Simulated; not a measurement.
# Rh3AsB, PBE: a self-consistent calculation at fixed positions

Program: an electronic-structure code (development build), plane waves with its own PAW datasets. The cell is a known structure type with other elements put in, at an estimated volume. It was generated, and needn't be a real material.

## Input

Lengths are in Å, energies in eV and positions fractional. Keys for the starting density, mixing and convergence are left out.

```yaml
crystal:
  lattice:
    - [3.995758, 0.0, 0.0]
    - [0.0, 3.995758, 0.0]
    - [0.0, 0.0, 3.995758]
  atoms:
    - { symbol: Rh, position: [0.0, 0.5, 0.5] }
    - { symbol: Rh, position: [0.5, 0.0, 0.5] }
    - { symbol: Rh, position: [0.5, 0.5, 0.0] }
    - { symbol: As, position: [0.0, 0.0, 0.0] }
    - { symbol: B, position: [0.5, 0.5, 0.5] }
kpoints:
  mp_grid: { grid: [5, 5, 5], shift: [0.0, 0.0, 0.0] }
magnetization:
  spin_polarized: false
scf:
  occupations: { method: cold, width: 0.0162 }
  lower_state_search: "off"
hamiltonian:
  pseudopotentials: { kind: paw }
  xc: pbe
basis:
  ecutwfc: 420
```

## Result

- Free energy: -24220.2774 eV per cell, -4844.0555 eV per atom (its zero depends on the PAW datasets)
- Energy extrapolated to zero smearing: -24220.2771 eV per cell
- Valence electrons: 69
- k-points at the start of the run: 10
- Spin: not polarised

Electrons near each atom are the smooth valence density's integral over a sphere (radii in Å: Rh 1.40, As 1.40, B 1.15). The spheres may overlap, only waves up to 11 Å⁻¹ are summed, and the values aren't ionic charges.

| Atom | Electrons |
|---|---|
| Rh 1 | 16.66 |
| Rh 2 | 16.66 |
| Rh 3 | 16.66 |
| As 4 | 13.90 |
| B 5 | 3.99 |

Long-wave Fourier components of the smooth valence density, as its integral over the cell times exp(-iG·r), in electrons:

| h k l | d, Å | Re | Im |
|---|---|---|---|
| 0 0 1 | 3.996 | -3.24 | 0.00 |
| 0 1 0 | 3.996 | -3.24 | 0.00 |
| 1 0 0 | 3.996 | -3.24 | 0.00 |
| 0 1 1 | 2.825 | 0.66 | 0.00 |
| 0 1 -1 | 2.825 | 0.66 | 0.00 |
| 1 0 1 | 2.825 | 0.66 | 0.00 |
| 1 0 -1 | 2.825 | 0.66 | 0.00 |
| 1 1 0 | 2.825 | 0.66 | 0.00 |
| 1 -1 0 | 2.825 | 0.66 | 0.00 |
| 1 1 1 | 2.307 | 31.7 | 0.00 |
| 1 1 -1 | 2.307 | 31.7 | 0.00 |
| 1 -1 1 | 2.307 | 31.7 | 0.00 |
| 1 -1 -1 | 2.307 | 31.7 | 0.00 |
| 0 0 2 | 1.998 | 27.6 | 0.00 |

This state isn't known to be the ground state.
